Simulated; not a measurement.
# SeCu, a composed functional: a self-consistent calculation at fixed positions

Program: an electronic-structure code (development build), plane waves with its own PAW datasets. The system is an isolated atom, molecule or cluster in a periodic box.

## Input

Lengths are in Å, energies in eV and positions fractional. Keys for the starting density, mixing and convergence are left out.

```yaml
crystal:
  lattice:
    - [11.998982, 0.0, 0.0]
    - [0.0, 12.566859, 0.0]
    - [0.0, 0.0, 12.002596]
  atoms:
    - { symbol: Se, position: [0.032966, 0.39517, 0.116421] }
    - { symbol: Cu, position: [0.062151, 0.558723, 0.170394] }
kpoints:
  mp_grid: { grid: [1, 1, 1], shift: [0.0, 0.0, 0.0] }
magnetization:
  spin_polarized: false
scf:
  occupations: { method: fermi_dirac }
  lower_state_search: "off"
hamiltonian:
  pseudopotentials: { kind: paw }
  xc:
    exchange: { pbe: { weight: 1.0, kappa: 0.664, mu: 0.195 } }
    correlation: pbesol
basis:
  ecutwfc: 420
```

## Result

- Free energy: -12075.9475 eV per cell, -6037.9737 eV per atom (its zero depends on the PAW datasets)
- Energy extrapolated to zero smearing: -12075.8350 eV per cell
- Valence electrons: 35
- k-points at the start of the run: 1
- Spin: not polarised

Electrons near each atom are the smooth valence density's integral over a sphere (radii in Å: Se 1.40, Cu 1.40). The spheres may overlap, only waves up to 11 Å⁻¹ are summed, and the values aren't ionic charges.

| Atom | Electrons |
|---|---|
| Se 1 | 14.80 |
| Cu 2 | 18.21 |

Long-wave Fourier components of the smooth valence density, as its integral over the cell times exp(-iG·r), in electrons:

| h k l | d, Å | Re | Im |
|---|---|---|---|
| 0 1 0 | 12.567 | -29.8 | -3.08 |
| 0 0 1 | 12.003 | 20.5 | -26.6 |
| 1 0 0 | 11.999 | 32.4 | -10.2 |
| 0 1 1 | 8.680 | -17.8 | 19.1 |
| 0 1 -1 | 8.680 | -16.5 | -26.8 |
| 1 1 0 | 8.678 | -27.0 | 5.74 |
| 1 -1 0 | 8.678 | -28.0 | 12.1 |
| 1 0 1 | 8.486 | 11.0 | -30.2 |
| 1 0 -1 | 8.486 | 27.2 | 19.0 |
| 1 1 1 | 7.033 | -9.84 | 21.4 |
| 1 1 -1 | 7.033 | -22.5 | -19.2 |
| 1 -1 1 | 7.033 | -7.76 | 30.6 |
| 1 -1 -1 | 7.033 | -23.7 | -13.4 |
| 0 2 0 | 6.283 | 16.9 | 2.39 |

This state isn't known to be the ground state.
